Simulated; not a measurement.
# Sc2Au2Ge2, revPBE with spin-orbit coupling: a self-consistent calculation at fixed positions

Program: an electronic-structure code (development build), plane waves with its own PAW datasets. The cell is a known structure type with other elements put in, then strained and with its atoms displaced. It was generated, and needn't be a real material.

## Input

Lengths are in Å, energies in eV and positions fractional. Keys for the starting density, mixing and convergence are left out.

```yaml
crystal:
  lattice:
    - [4.351112, -0.009879, -0.084717]
    - [-2.184111, 3.725511, 0.103826]
    - [-0.136831, 0.114637, 6.865241]
  atoms:
    - { symbol: Sc, position: [0.994875, 0.993302, 0.515781] }
    - { symbol: Au, position: [0.667203, 0.33488, 0.210161] }
    - { symbol: Au, position: [0.656276, 0.346758, 0.779315] }
    - { symbol: Sc, position: [0.992868, 7.5e-05, 0.00808] }
    - { symbol: Ge, position: [0.330545, 0.683419, 0.292845] }
    - { symbol: Ge, position: [0.310384, 0.676984, 0.698317] }
kpoints:
  mp_grid: { grid: [5, 5, 3], shift: [0.5, 0.5, 0.5] }
magnetization:
  noncollinear: true
  spin_orbit: true
scf:
  occupations: { method: gaussian, width: 0.203 }
hamiltonian:
  pseudopotentials: { kind: paw_fr }
  xc: revpbe
basis:
  ecutwfc: 420
```

## Result

- Free energy: -39273.9674 eV per cell, -6545.6612 eV per atom (its zero depends on the PAW datasets)
- Energy extrapolated to zero smearing: -39273.9541 eV per cell
- Valence electrons: 88
- k-points at the start of the run: 38
- Spin: spinor wavefunctions, with every site's spin moment under 0.01 μB

Electrons near each atom are the smooth valence density's integral over a sphere (radii in Å: Sc 1.40, Au 1.40, Ge 1.40). The spheres may overlap, only waves up to 11 Å⁻¹ are summed, and the values aren't ionic charges.

| Atom | Electrons |
|---|---|
| Sc 1 | 9.55 |
| Au 2 | 18.08 |
| Au 3 | 18.10 |
| Sc 4 | 9.52 |
| Ge 5 | 13.15 |
| Ge 6 | 13.20 |

Long-wave Fourier components of the smooth valence density, as the integral over the cell of the density times exp(-iG·r), in electrons:

| h k l | d, Å | Re | Im |
|---|---|---|---|
| 0 0 1 | 6.859 | -0.08 | 0.50 |
| 1 -1 0 | 3.760 | -10.8 | -7.96 |
| 1 0 0 | 3.748 | -8.92 | 4.52 |
| 0 1 0 | 3.719 | -9.21 | -3.27 |
| 0 0 2 | 3.429 | -26.8 | -4.65 |
| 1 -1 -1 | 3.370 | -0.21 | -10.5 |
| 0 1 1 | 3.316 | -0.43 | -11.2 |
| 1 0 -1 | 3.313 | -1.00 | 9.48 |
| 1 0 1 | 3.265 | 0.37 | 10.8 |
| 1 -1 1 | 3.229 | 3.03 | -7.69 |
| 0 1 -1 | 3.225 | -0.27 | -9.35 |
| 1 -1 -2 | 2.600 | 28.5 | 5.05 |
| 0 1 2 | 2.564 | 26.1 | 1.45 |
| 1 0 -2 | 2.552 | 26.1 | -0.27 |

This state isn't known to be the ground state.
